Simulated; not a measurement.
# Ba2O6Ti2, r2SCAN: a self-consistent calculation at fixed positions

Program: an electronic-structure code (development build), plane waves with its own PAW datasets. The cell matches entry 4124842 of the Crystallography Open Database, at 0.967 times its volume per atom.

## Input

Lengths are in Å, energies in eV and positions fractional. Keys for the starting density, mixing and convergence are left out.

```yaml
crystal:
  lattice:
    - [3.9888623, 0.0, 3.9888623]
    - [0.0, 3.9888623, 0.0]
    - [3.9888623, 0.0, -3.9888623]
  atoms:
    - { symbol: Ba, position: [0.0, 0.0, 0.0] }
    - { symbol: Ba, position: [0.5, 0.0, 0.5] }
    - { symbol: O, position: [0.25, 0.5, 0.25] }
    - { symbol: O, position: [0.75, 0.5, 0.75] }
    - { symbol: O, position: [0.25, 0.5, 0.75] }
    - { symbol: O, position: [0.75, 0.5, 0.25] }
    - { symbol: O, position: [0.0, 0.0, 0.5] }
    - { symbol: O, position: [0.5, 0.0, 0.0] }
    - { symbol: Ti, position: [0.0, 0.5, 0.5] }
    - { symbol: Ti, position: [0.5, 0.5, 0.0] }
kpoints:
  mp_grid: { grid: [3, 5, 3], shift: [0.5, 0.5, 0.5] }
magnetization:
  spin_polarized: true
scf:
  occupations: { method: fermi_dirac, width: 0.1346 }
hamiltonian:
  pseudopotentials: { kind: paw }
  xc: r2scan
basis:
  ecutwfc: 500
```

## Result

- Free energy: -20367.5937 eV per cell, -2036.7594 eV per atom (its zero depends on the PAW datasets)
- Energy extrapolated to zero smearing: -20367.5936 eV per cell
- Valence electrons: 80
- k-points at the start of the run: 9
- Spin: collinear, with every site's spin moment under 0.01 μB

Electrons near each atom are the smooth valence density's integral over a sphere (radii in Å: Ba 1.40, O 0.95, Ti 1.40). The spheres may overlap, only waves up to 11 Å⁻¹ are summed, and the values aren't ionic charges.

| Atom | Electrons |
|---|---|
| Ba 1 | 7.44 |
| Ba 2 | 7.44 |
| O 3 | 5.75 |
| O 4 | 5.75 |
| O 5 | 5.75 |
| O 6 | 5.75 |
| O 7 | 5.75 |
| O 8 | 5.75 |
| Ti 9 | 11.68 |
| Ti 10 | 11.68 |

Long-wave Fourier components of the smooth valence density, as its integral over the cell times exp(-iG·r), in electrons:

| h k l | d, Å | Re | Im |
|---|---|---|---|
| 0 1 0 | 3.989 | -17.0 | 0.00 |
| 1 0 1 | 3.989 | -17.0 | 0.00 |
| 1 0 -1 | 3.989 | -17.0 | 0.00 |
| 0 0 2 | 2.821 | 10.9 | 0.00 |
| 1 1 1 | 2.821 | 10.9 | 0.00 |
| 1 1 -1 | 2.821 | 10.9 | 0.00 |
| 1 -1 1 | 2.821 | 10.9 | 0.00 |
| 1 -1 -1 | 2.821 | 10.9 | 0.00 |
| 2 0 0 | 2.821 | 10.9 | 0.00 |
| 0 1 2 | 2.303 | 14.2 | 0.00 |
| 0 1 -2 | 2.303 | 14.2 | 0.00 |
| 2 1 0 | 2.303 | 14.2 | 0.00 |
| 2 -1 0 | 2.303 | 14.2 | 0.00 |
| 0 2 0 | 1.994 | 29.6 | 0.00 |

This state isn't known to be the ground state.
